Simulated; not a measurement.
# Na2Cr2Se4, r2SCAN: a self-consistent calculation at fixed positions

Program: an electronic-structure code (development build), plane waves with its own PAW datasets. The cell is strained, with displaced atoms. It was generated, and needn't be a real material.

## Input

Lengths are in Å, energies in eV and positions fractional. Keys for the starting density, mixing and convergence are left out.

```yaml
crystal:
  lattice:
    - [5.475885, 3.133644, 0.011265]
    - [-1.865302, 3.202938, 0.000439]
    - [1.835078, 1.051112, 6.801526]
  atoms:
    - { symbol: Na, position: [0.02407, 0.511869, 0.522884] }
    - { symbol: Na, position: [0.494462, 0.989075, 0.490536] }
    - { symbol: Cr, position: [0.987021, 0.02323, 0.01479] }
    - { symbol: Cr, position: [0.498943, 0.445771, 0.007082] }
    - { symbol: Se, position: [0.220351, 0.460522, 0.816449] }
    - { symbol: Se, position: [0.756939, 0.989985, 0.777508] }
    - { symbol: Se, position: [0.264311, 0.011904, 0.231857] }
    - { symbol: Se, position: [0.764453, 0.438816, 0.206644] }
kpoints:
  mp_grid: { grid: [3, 5, 3], shift: [0.0, 0.5, 0.0] }
magnetization:
  spin_polarized: false
scf:
  occupations: { method: gaussian, width: 0.034 }
  lower_state_search: "off"
hamiltonian:
  pseudopotentials: { kind: paw }
  xc: r2scan
basis:
  ecutwfc: 500
```

## Result

- Free energy: -31658.4853 eV per cell, -3957.3107 eV per atom (its zero depends on the PAW datasets)
- Energy extrapolated to zero smearing: -31658.4799 eV per cell
- Valence electrons: 110
- k-points at the start of the run: 23
- Spin: not polarised

Electrons near each atom are the smooth valence density's integral over a sphere (radii in Å: Na 1.40, Cr 1.40, Se 1.40). The spheres may overlap, only waves up to 11 Å⁻¹ are summed, and the values aren't ionic charges.

| Atom | Electrons |
|---|---|
| Na 1 | 8.36 |
| Na 2 | 8.33 |
| Cr 3 | 13.42 |
| Cr 4 | 13.17 |
| Se 5 | 15.19 |
| Se 6 | 15.11 |
| Se 7 | 15.15 |
| Se 8 | 15.24 |

Long-wave Fourier components of the smooth valence density, as the integral over the cell of the density times exp(-iG·r), in electrons:

| h k l | d, Å | Re | Im |
|---|---|---|---|
| 0 0 1 | 6.798 | 23.1 | -1.89 |
| 1 0 0 | 6.021 | 3.20 | -0.34 |
| 1 0 1 | 5.373 | -0.02 | 5.36 |
| 1 0 -1 | 3.959 | 2.58 | -2.44 |
| 0 1 0 | 3.706 | 1.72 | -11.9 |
| 1 0 2 | 3.431 | 5.67 | -4.69 |
| 0 0 2 | 3.399 | -7.15 | 0.07 |
| 0 1 1 | 3.255 | -7.22 | -9.90 |
| 0 1 -1 | 3.254 | -0.30 | -6.07 |
| 1 -1 0 | 3.167 | 1.57 | 0.95 |
| 1 1 0 | 3.146 | 1.81 | 3.05 |
| 2 0 1 | 3.119 | 2.74 | 2.76 |
| 1 -1 1 | 3.060 | -10.9 | 5.83 |
| 1 1 1 | 3.042 | -11.1 | -3.89 |

This state isn't known to be the ground state. Spin polarisation was switched off, and a magnetic state may lie much lower.
